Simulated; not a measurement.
# Ni2Cr4O8, PBE +U: a self-consistent calculation at fixed positions

Program: an electronic-structure code (development build), plane waves with its own PAW datasets. The cell matches entry 2009226 of the Crystallography Open Database, at 0.968 times its volume per atom.

## Input

Lengths are in Å, energies in eV and positions fractional. Keys for the starting density, mixing and convergence are left out.

```yaml
crystal:
  lattice:
    - [0.0, 4.10937009, 4.10937009]
    - [4.10937009, 0.0, 4.10937009]
    - [4.10937009, 4.10937009, 0.0]
  atoms:
    - { symbol: Ni, position: [0.375, 0.375, 0.375], spin: 2.0 }
    - { symbol: Ni, position: [0.625, 0.625, 0.625], spin: -2.0 }
    - { symbol: Cr, position: [0.0, 0.0, 0.5], spin: 3.0 }
    - { symbol: Cr, position: [0.0, 0.5, 0.0], spin: -3.0 }
    - { symbol: Cr, position: [0.0, 0.0, 0.0], spin: 3.0 }
    - { symbol: Cr, position: [0.5, 0.0, 0.0], spin: -3.0 }
    - { symbol: O, position: [0.2386, 0.2385, 0.2385] }
    - { symbol: O, position: [0.2156, 0.7615, 0.7614] }
    - { symbol: O, position: [0.2385, 0.2386, 0.7844] }
    - { symbol: O, position: [0.7615, 0.2156, 0.7615] }
    - { symbol: O, position: [0.7844, 0.2385, 0.2385] }
    - { symbol: O, position: [0.7615, 0.7614, 0.7615] }
    - { symbol: O, position: [0.2385, 0.7844, 0.2386] }
    - { symbol: O, position: [0.7614, 0.7615, 0.2156] }
kpoints:
  mp_grid: { grid: [4, 4, 4], shift: [0.0, 0.0, 0.0] }
magnetization:
  spin_polarized: true
scf:
  occupations: { method: fermi_dirac }
hamiltonian:
  pseudopotentials: { kind: paw }
  xc: pbe
  hubbard:
    projectors: all-electron-ortho-atomic
    sites: [{ species: Ni, l: d, u: 7.42, j: 0.64 }]
basis:
  ecutwfc: 420
```

## Result

- Free energy: -29729.8363 eV per cell, -2123.5597 eV per atom (its zero depends on the PAW datasets)
- Energy extrapolated to zero smearing: -29729.8359 eV per cell
- Valence electrons: 140
- k-points at the start of the run: 36 (the crystal's symmetry wasn't imposed)
- Spin: collinear
- Total spin moment of the cell: about 0.0 μB

Electrons near each atom are the smooth valence density's integral over a sphere (radii in Å: Ni 1.38, Cr 1.40, O 0.95). The spheres may overlap, only waves up to 11 Å⁻¹ are summed, and the values aren't ionic charges. The spin moments are the program's own, from other spheres that don't overlap.

| Atom | Electrons | Spin moment, μB |
|---|---|---|
| Ni 1 | 17.75 | 1.68 |
| Ni 2 | 17.75 | -1.68 |
| Cr 3 | 14.39 | 2.28 |
| Cr 4 | 14.39 | -2.27 |
| Cr 5 | 14.39 | 2.27 |
| Cr 6 | 14.39 | -2.28 |
| O 7 | 5.80 | 0.01 |
| O 8 | 5.80 | -0.01 |
| O 9 | 5.80 | 0.01 |
| O 10 | 5.80 | -0.01 |
| O 11 | 5.80 | 0.03 |
| O 12 | 5.81 | -0.02 |
| O 13 | 5.81 | 0.02 |
| O 14 | 5.80 | -0.03 |

Long-wave Fourier components of the smooth valence density, as its integral over the cell times exp(-iG·r), in electrons:

| h k l | d, Å | Re | Im |
|---|---|---|---|
| 0 0 1 | 4.745 | 5.60 | 0.00 |
| 0 1 0 | 4.745 | 5.64 | -0.02 |
| 1 0 0 | 4.745 | 5.60 | 0.00 |
| 1 1 1 | 4.745 | -5.64 | 0.02 |
| 1 0 1 | 4.109 | 0.04 | 0.01 |
| 0 1 -1 | 2.906 | 27.1 | 0.04 |
| 1 0 -1 | 2.906 | 27.1 | 0.00 |
| 1 1 2 | 2.906 | -27.1 | -0.04 |
| 1 2 1 | 2.906 | -27.0 | -0.08 |
| 1 -1 0 | 2.906 | 27.1 | -0.04 |
| 2 1 1 | 2.906 | -27.1 | -0.04 |
| 0 1 2 | 2.478 | 32.3 | 0.00 |
| 0 2 1 | 2.478 | 32.3 | 0.05 |
| 1 0 2 | 2.478 | 32.3 | 0.00 |

This state isn't known to be the ground state.
